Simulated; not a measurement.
# HoNi5, PBE +U: a self-consistent calculation at fixed positions

Program: an electronic-structure code (development build), plane waves with its own PAW datasets. The cell is strained, with displaced atoms. It was generated, and needn't be a real material.

## Input

Lengths are in Å, energies in eV and positions fractional. Keys for the starting density, mixing and convergence are left out.

```yaml
crystal:
  lattice:
    - [2.41152, 4.162878, -0.002042]
    - [-2.402719, 4.157797, 0.002874]
    - [-0.003989, 0.00039, 3.910878]
  atoms:
    - { symbol: Ho, position: [0.000253, 0.983054, 0.033286], spin: 4.0 }
    - { symbol: Ni, position: [0.322147, 0.349355, 0.010141], spin: -2.0 }
    - { symbol: Ni, position: [0.664324, 0.63344, 0.995259], spin: 2.0 }
    - { symbol: Ni, position: [0.501439, 0.472868, 0.491621], spin: -2.0 }
    - { symbol: Ni, position: [0.486074, 0.001378, 0.506444], spin: 2.0 }
    - { symbol: Ni, position: [0.015354, 0.485648, 0.536809], spin: -2.0 }
kpoints:
  mp_grid: { grid: [4, 4, 5], shift: [0.5, 0.0, 0.5] }
magnetization:
  spin_polarized: true
scf:
  occupations: { method: fermi_dirac }
hamiltonian:
  pseudopotentials: { kind: paw }
  xc: pbe
  hubbard:
    projectors: all-electron-ortho-atomic
    sites:
      - { species: Ho, l: f, u: 7.92, j: 0.55 }
      - { species: Ni, l: d, u: 3.95, j: 0.65 }
basis:
  ecutwfc: 420
```

## Result

- Free energy: -40511.7515 eV per cell, -6751.9586 eV per atom (its zero depends on the PAW datasets)
- Energy extrapolated to zero smearing: -40511.6893 eV per cell
- Valence electrons: 111
- k-points at the start of the run: 40
- Spin: collinear
- Total spin moment of the cell: about 2.3 μB

Electrons near each atom are the smooth valence density's integral over a sphere (radii in Å: Ho 1.40, Ni 1.38). The spheres may overlap, only waves up to 11 Å⁻¹ are summed, and the values aren't ionic charges. The spin moments are the program's own, from other spheres that don't overlap.

| Atom | Electrons | Spin moment, μB |
|---|---|---|
| Ho 1 | 18.89 | 4.06 |
| Ni 2 | 18.13 | -0.33 |
| Ni 3 | 17.99 | -0.36 |
| Ni 4 | 18.11 | -0.45 |
| Ni 5 | 17.95 | -0.55 |
| Ni 6 | 18.06 | -0.46 |

Long-wave Fourier components of the smooth valence density, as its integral over the cell times exp(-iG·r), in electrons:

| h k l | d, Å | Re | Im |
|---|---|---|---|
| 1 0 0 | 4.171 | -14.1 | -3.36 |
| 0 1 0 | 4.163 | -18.6 | -3.49 |
| 1 1 0 | 4.160 | -11.5 | 1.90 |
| 0 0 1 | 3.911 | 0.63 | -0.49 |
| 1 0 -1 | 2.855 | 14.4 | 1.06 |
| 0 1 1 | 2.853 | 8.03 | -0.25 |
| 1 0 1 | 2.850 | 12.8 | 2.45 |
| 1 1 1 | 2.850 | 17.0 | -7.53 |
| 1 1 -1 | 2.849 | 13.9 | 5.80 |
| 0 1 -1 | 2.848 | 9.10 | 8.24 |
| 1 -1 0 | 2.407 | 22.8 | -2.54 |
| 2 1 0 | 2.405 | 22.8 | 5.87 |
| 1 2 0 | 2.401 | 22.3 | 2.04 |
| 2 0 0 | 2.085 | 29.9 | -1.44 |

This state isn't known to be the ground state. An open f shell has many self-consistent states, and a run often ends in a higher one.
